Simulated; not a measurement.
# La4CuLiO8, PBE: a self-consistent calculation at fixed positions

Program: an electronic-structure code (development build), plane waves with its own PAW datasets. The cell is disordered. It was generated, and needn't be a real material.

## Input

Lengths are in Å, energies in eV and positions fractional. Keys for the starting density, mixing and convergence are left out.

```yaml
crystal:
  lattice:
    - [6.476963, -0.626401, 0.110209]
    - [-0.676995, 6.637723, 0.052497]
    - [-0.710932, -0.604705, 4.659048]
  atoms:
    - { symbol: La, position: [0.367938, 0.083216, 0.076163] }
    - { symbol: La, position: [0.060397, 0.727854, 0.36404] }
    - { symbol: La, position: [0.697147, 0.670395, 0.78972] }
    - { symbol: La, position: [0.035457, 0.364604, 0.840938] }
    - { symbol: Cu, position: [0.319783, 0.431876, 0.436203] }
    - { symbol: Li, position: [0.484468, 0.731432, 0.261678] }
    - { symbol: O, position: [0.013371, 0.94668, 0.794819] }
    - { symbol: O, position: [0.488732, 0.315627, 0.736549] }
    - { symbol: O, position: [0.346423, 0.758611, 0.765222] }
    - { symbol: O, position: [0.764898, 0.420894, 0.274172] }
    - { symbol: O, position: [0.147447, 0.090627, 0.559279] }
    - { symbol: O, position: [0.789571, 0.925989, 0.224104] }
    - { symbol: O, position: [0.786419, 0.030852, 0.692845] }
    - { symbol: O, position: [0.969993, 0.315745, 0.322871] }
kpoints:
  mp_grid: { grid: [3, 3, 4], shift: [0.0, 0.5, 0.5] }
magnetization:
  spin_polarized: false
scf:
  occupations: { method: fermi_dirac }
  lower_state_search: "off"
hamiltonian:
  pseudopotentials: { kind: paw }
  xc: pbe
basis:
  ecutwfc: 420
```

## Result

- Free energy: -36366.2327 eV per cell, -2597.5880 eV per atom (its zero depends on the PAW datasets)
- Energy extrapolated to zero smearing: -36366.1097 eV per cell
- Valence electrons: 114
- k-points at the start of the run: 18
- Spin: not polarised

Electrons near each atom are the smooth valence density's integral over a sphere (radii in Å: La 1.40, Cu 1.40, Li 1.40, O 0.95). The spheres may overlap, only waves up to 11 Å⁻¹ are summed, and the values aren't ionic charges.

| Atom | Electrons |
|---|---|
| La 1 | 8.21 |
| La 2 | 8.44 |
| La 3 | 8.38 |
| La 4 | 8.36 |
| Cu 5 | 18.78 |
| Li 6 | 2.98 |
| O 7 | 5.55 |
| O 8 | 5.57 |
| O 9 | 5.58 |
| O 10 | 5.50 |
| O 11 | 5.56 |
| O 12 | 5.50 |
| O 13 | 5.45 |
| O 14 | 5.56 |

Long-wave Fourier components of the smooth valence density, as the integral over the cell of the density times exp(-iG·r), in electrons:

| h k l | d, Å | Re | Im |
|---|---|---|---|
| 0 1 0 | 6.486 | -8.49 | -6.75 |
| 1 0 0 | 6.315 | 6.29 | -11.8 |
| 1 -1 0 | 5.096 | 17.4 | 8.73 |
| 0 0 1 | 4.677 | -16.3 | 2.58 |
| 1 1 0 | 4.110 | 0.36 | 8.36 |
| 0 1 -1 | 4.053 | 17.0 | -3.56 |
| 1 0 -1 | 4.047 | -0.55 | 14.9 |
| 0 1 1 | 3.578 | 10.2 | 15.1 |
| 1 0 1 | 3.523 | -1.95 | 10.7 |
| 1 -1 -1 | 3.469 | -12.4 | -15.4 |
| 1 -1 1 | 3.423 | -10.9 | -2.97 |
| 1 1 -1 | 3.400 | -11.9 | -20.8 |
| 0 2 0 | 3.243 | 6.97 | 18.2 |
| 1 -2 0 | 3.170 | -0.82 | -3.36 |

This state isn't known to be the ground state.
